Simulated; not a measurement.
# KAuF6, r2SCAN: a self-consistent calculation at fixed positions

Program: an electronic-structure code (development build), plane waves with its own PAW datasets. The cell is strained, with displaced atoms. It was generated, and needn't be a real material.

## Input

Lengths are in Å, energies in eV and positions fractional. Keys for the starting density, mixing and convergence are left out.

```yaml
crystal:
  lattice:
    - [3.647253, 2.08884, 2.354603]
    - [-3.859096, 2.331322, 2.465036]
    - [0.104075, -4.484608, 2.467012]
  atoms:
    - { symbol: K, position: [0.510049, 0.513943, 0.518487] }
    - { symbol: Au, position: [0.005289, 0.994707, 0.023026] }
    - { symbol: F, position: [0.261497, 0.264445, 0.941514] }
    - { symbol: F, position: [0.957806, 0.270813, 0.281364] }
    - { symbol: F, position: [0.27216, 0.936612, 0.286169] }
    - { symbol: F, position: [0.047643, 0.705265, 0.730319] }
    - { symbol: F, position: [0.723685, 0.704579, 0.02128] }
    - { symbol: F, position: [0.714281, 0.052249, 0.753228] }
kpoints:
  mp_grid: { grid: [4, 4, 4], shift: [0.0, 0.0, 0.5] }
magnetization:
  spin_polarized: false
scf:
  occupations: { method: gaussian, width: 0.0139 }
  lower_state_search: "off"
hamiltonian:
  pseudopotentials: { kind: paw }
  xc: r2scan
basis:
  ecutwfc: 500
```

## Result

- Free energy: -19559.8605 eV per cell, -2444.9826 eV per atom (its zero depends on the PAW datasets)
- Energy extrapolated to zero smearing: -19559.8605 eV per cell
- Valence electrons: 70
- k-points at the start of the run: 32
- Spin: not polarised

Electrons near each atom are the smooth valence density's integral over a sphere (radii in Å: K 1.40, Au 1.40, F 0.96). The spheres may overlap, only waves up to 11 Å⁻¹ are summed, and the values aren't ionic charges.

| Atom | Electrons |
|---|---|
| K 1 | 7.82 |
| Au 2 | 19.06 |
| F 3 | 6.73 |
| F 4 | 6.77 |
| F 5 | 6.75 |
| F 6 | 6.69 |
| F 7 | 6.74 |
| F 8 | 6.70 |

Long-wave Fourier components of the smooth valence density, as the integral over the cell of the density times exp(-iG·r), in electrons:

| h k l | d, Å | Re | Im |
|---|---|---|---|
| 0 1 0 | 4.984 | 15.3 | 1.13 |
| 0 0 1 | 4.971 | 17.2 | 0.38 |
| 1 0 0 | 4.712 | 16.5 | -0.43 |
| 0 1 -1 | 3.942 | 21.0 | 3.15 |
| 1 -1 0 | 3.746 | 19.3 | -0.87 |
| 1 0 -1 | 3.726 | 21.4 | 3.93 |
| 0 1 1 | 3.209 | 10.1 | -2.90 |
| 1 0 1 | 3.178 | 8.93 | -1.95 |
| 1 1 0 | 3.173 | 9.35 | -2.12 |
| 1 -1 1 | 3.031 | 18.0 | -1.58 |
| 1 1 -1 | 3.016 | 17.6 | 4.66 |
| 1 -1 -1 | 2.954 | 17.6 | 0.19 |
| 0 2 0 | 2.492 | 3.05 | -2.68 |
| 0 0 2 | 2.486 | 2.90 | 1.28 |

This state isn't known to be the ground state.
